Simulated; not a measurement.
# Bi2O2Cl2, Hartree-Fock: a self-consistent calculation at fixed positions

Program: an electronic-structure code (development build), plane waves with its own PAW datasets. The cell is a known structure type with other elements put in, at an estimated volume. It was generated, and needn't be a real material.

## Input

Lengths are in Å, energies in eV and positions fractional. Keys for the starting density, mixing and convergence are left out.

```yaml
crystal:
  lattice:
    - [3.690515, 0.0, 0.0]
    - [0.0, 3.690515, 0.0]
    - [0.0, 0.0, 8.459247]
  atoms:
    - { symbol: Bi, position: [0.25, 0.25, 0.13358] }
    - { symbol: Bi, position: [0.75, 0.75, 0.86642] }
    - { symbol: O, position: [0.25, 0.75, 0.0] }
    - { symbol: O, position: [0.75, 0.25, 0.0] }
    - { symbol: Cl, position: [0.25, 0.25, 0.66586] }
    - { symbol: Cl, position: [0.75, 0.75, 0.33414] }
kpoints:
  mp_grid: { grid: [3, 3, 1], shift: [0, 0, 0] }
magnetization:
  spin_polarized: false
scf:
  occupations: { method: fermi_dirac, width: 0.1126 }
hamiltonian:
  pseudopotentials: { kind: paw }
  xc: hf
basis:
  ecutwfc: 420
```

## Result

The hybrid ran on the mesh above. Its free energy and density were then corrected to a 5×5×2 mesh, by adding the change that a PBE run showed between the two meshes.

- Free energy: -27769.1830 eV per cell, -4628.1972 eV per atom (its zero depends on the PAW datasets)
- Valence electrons: 56
- k-points at the start of the run: 3
- Spin: not polarised

Electrons near each atom are the smooth valence density's integral over a sphere (radii in Å: Bi 1.40, O 0.95, Cl 1.28). The spheres may overlap, only waves up to 11 Å⁻¹ are summed, and the values aren't ionic charges.

| Atom | Electrons |
|---|---|
| Bi 1 | 12.71 |
| Bi 2 | 12.71 |
| O 3 | 6.00 |
| O 4 | 6.00 |
| Cl 5 | 6.27 |
| Cl 6 | 6.27 |

Long-wave Fourier components of the smooth valence density, as its integral over the cell times exp(-iG·r), in electrons:

| h k l | d, Å | Re | Im |
|---|---|---|---|
| 0 0 1 | 8.459 | 22.8 | 0.00 |
| 0 0 2 | 4.230 | 3.24 | 0.00 |
| 0 1 1 | 3.383 | -5.84 | 0.00 |
| 0 1 -1 | 3.383 | 5.84 | 0.00 |
| 1 0 1 | 3.383 | -5.84 | 0.00 |
| 1 0 -1 | 3.383 | 5.84 | 0.00 |
| 0 0 3 | 2.820 | 3.25 | 0.00 |
| 0 1 2 | 2.781 | -19.8 | 0.00 |
| 0 1 -2 | 2.781 | 19.8 | 0.00 |
| 1 0 2 | 2.781 | -19.8 | 0.00 |
| 1 0 -2 | 2.781 | 19.8 | 0.00 |
| 1 1 0 | 2.610 | -10.6 | 0.00 |
| 1 -1 0 | 2.610 | 10.6 | 0.00 |
| 1 1 1 | 2.494 | 2.13 | 0.00 |

This state isn't known to be the ground state.
